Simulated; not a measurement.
# La2O2S, r2SCANh: a self-consistent calculation at fixed positions

Program: an electronic-structure code (development build), plane waves with its own PAW datasets. The cell is a known structure type with other elements put in, at an estimated volume. It was generated, and needn't be a real material.

## Input

Lengths are in Å, energies in eV and positions fractional. Keys for the starting density, mixing and convergence are left out.

```yaml
crystal:
  lattice:
    - [2.018514, 3.496166, 0.0]
    - [-2.018514, 3.496166, 0.0]
    - [0.0, 0.0, 7.066288]
  atoms:
    - { symbol: La, position: [0.3333, 0.3334, 0.29] }
    - { symbol: La, position: [0.6667, 0.6666, 0.71] }
    - { symbol: O, position: [0.3333, 0.3334, 0.62] }
    - { symbol: O, position: [0.6667, 0.6666, 0.38] }
    - { symbol: S, position: [0.0, 0.0, 0.0] }
kpoints:
  mp_grid: { grid: [3, 3, 2], shift: [0, 0, 0] }
magnetization:
  spin_polarized: false
scf:
  occupations: { method: gaussian, width: 0.0965 }
hamiltonian:
  pseudopotentials: { kind: paw }
  xc: r2scanh
basis:
  ecutwfc: 500
```

## Result

The hybrid ran on the mesh above. Its free energy and density were then corrected to a 5×5×3 mesh, by adding the change that an r2SCAN run showed between the two meshes.

- Free energy: -14583.8994 eV per cell, -2916.7799 eV per atom (its zero depends on the PAW datasets)
- Valence electrons: 40
- k-points at the start of the run: 8
- Spin: not polarised

Electrons near each atom are the smooth valence density's integral over a sphere (radii in Å: La 1.40, O 0.95, S 1.32). The spheres may overlap, only waves up to 11 Å⁻¹ are summed, and the values aren't ionic charges.

| Atom | Electrons |
|---|---|
| La 1 | 8.21 |
| La 2 | 8.21 |
| O 3 | 5.75 |
| O 4 | 5.75 |
| S 5 | 5.39 |

Long-wave Fourier components of the smooth valence density, as its integral over the cell times exp(-iG·r), in electrons:

| h k l | d, Å | Re | Im |
|---|---|---|---|
| 0 0 1 | 7.066 | -7.46 | 0.00 |
| 0 0 2 | 3.533 | -4.83 | 0.00 |
| 0 1 0 | 3.496 | -6.76 | 0.00 |
| 1 0 0 | 3.496 | -6.74 | 0.00 |
| 1 1 0 | 3.496 | -6.74 | 0.00 |
| 0 1 1 | 3.134 | 5.90 | 0.00 |
| 0 1 -1 | 3.134 | 9.13 | 0.00 |
| 1 0 1 | 3.134 | 5.89 | 0.00 |
| 1 0 -1 | 3.134 | 9.12 | 0.00 |
| 1 1 1 | 3.134 | 9.12 | 0.00 |
| 1 1 -1 | 3.134 | 5.89 | 0.00 |
| 0 1 2 | 2.485 | -0.60 | 0.00 |
| 0 1 -2 | 2.485 | 8.42 | 0.00 |
| 1 0 2 | 2.485 | -0.60 | 0.00 |

This state isn't known to be the ground state.
